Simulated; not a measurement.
# Sm3Al6Si6, PBE: a self-consistent calculation at fixed positions

Program: an electronic-structure code (development build), plane waves with its own PAW datasets. The cell is a slab in vacuum. It was generated, and needn't be a real material.

## Input

Lengths are in Å, energies in eV and positions fractional. Keys for the starting density, mixing and convergence are left out.

```yaml
crystal:
  lattice:
    - [4.264358, 0.0, 0.0]
    - [-1.988518, 3.601025, 0.0]
    - [0.0, 0.0, 33.224629]
  atoms:
    - { symbol: Sm, position: [0.01003, 0.921686, 0.098981] }
    - { symbol: Sm, position: [0.986816, 0.906908, 0.309424] }
    - { symbol: Sm, position: [0.995993, 0.84789, 0.512008] }
    - { symbol: Al, position: [0.325758, 0.647424, 0.025085] }
    - { symbol: Al, position: [0.358696, 0.646179, 0.233254] }
    - { symbol: Al, position: [0.27145, 0.603092, 0.444416] }
    - { symbol: Al, position: [0.64429, 0.255544, 0.179761] }
    - { symbol: Al, position: [0.771995, 0.427765, 0.389332] }
    - { symbol: Al, position: [0.78541, 0.290063, 0.59361] }
    - { symbol: Si, position: [0.376869, 0.623218, 0.161156] }
    - { symbol: Si, position: [0.359426, 0.650905, 0.36573] }
    - { symbol: Si, position: [0.334656, 0.552334, 0.573738] }
    - { symbol: Si, position: [0.676934, 0.340896, 0.047441] }
    - { symbol: Si, position: [0.750445, 0.301138, 0.246425] }
    - { symbol: Si, position: [0.663155, 0.299924, 0.455939] }
kpoints:
  mp_grid: { grid: [5, 5, 1], shift: [0.0, 0.0, 0.0] }
magnetization:
  spin_polarized: false
scf:
  occupations: { method: fermi_dirac }
  lower_state_search: "off"
hamiltonian:
  pseudopotentials: { kind: paw }
  xc: pbe
basis:
  ecutwfc: 420
```

## Result

- Free energy: -31760.4551 eV per cell, -2117.3637 eV per atom (its zero depends on the PAW datasets)
- Energy extrapolated to zero smearing: -31759.1993 eV per cell
- Valence electrons: 90
- k-points at the start of the run: 13
- Spin: not polarised

Electrons near each atom are the smooth valence density's integral over a sphere (radii in Å: Sm 1.40, Al 1.40, Si 1.40). The spheres may overlap, only waves up to 11 Å⁻¹ are summed, and the values aren't ionic charges.

| Atom | Electrons |
|---|---|
| Sm 1 | 13.69 |
| Sm 2 | 13.67 |
| Sm 3 | 13.72 |
| Al 4 | 1.95 |
| Al 5 | 2.33 |
| Al 6 | 2.32 |
| Al 7 | 2.40 |
| Al 8 | 2.37 |
| Al 9 | 2.05 |
| Si 10 | 3.53 |
| Si 11 | 3.43 |
| Si 12 | 3.35 |
| Si 13 | 3.37 |
| Si 14 | 3.64 |
| Si 15 | 3.69 |

Long-wave Fourier components of the smooth valence density, as the integral over the cell of the density times exp(-iG·r), in electrons:

| h k l | d, Å | Re | Im |
|---|---|---|---|
| 0 0 1 | 33.225 | -15.8 | -41.0 |
| 0 0 2 | 16.612 | 13.7 | -11.2 |
| 0 0 3 | 11.075 | -7.82 | -5.32 |
| 0 0 4 | 8.306 | 3.40 | -25.2 |
| 0 0 5 | 6.645 | -26.0 | 4.21 |
| 0 0 6 | 5.537 | 3.89 | 5.44 |
| 0 0 7 | 4.746 | -6.08 | 1.25 |
| 0 0 8 | 4.153 | -0.39 | 3.58 |
| 1 0 0 | 3.733 | 24.6 | 1.36 |
| 1 0 1 | 3.710 | -4.26 | -11.9 |
| 1 0 -1 | 3.710 | -7.08 | 11.0 |
| 0 0 9 | 3.692 | 0.81 | 13.9 |
| 1 0 2 | 3.642 | 3.89 | -3.62 |
| 1 0 -2 | 3.642 | 6.66 | 2.26 |

This state isn't known to be the ground state. Spin polarisation was switched off, and a magnetic state may lie much lower.
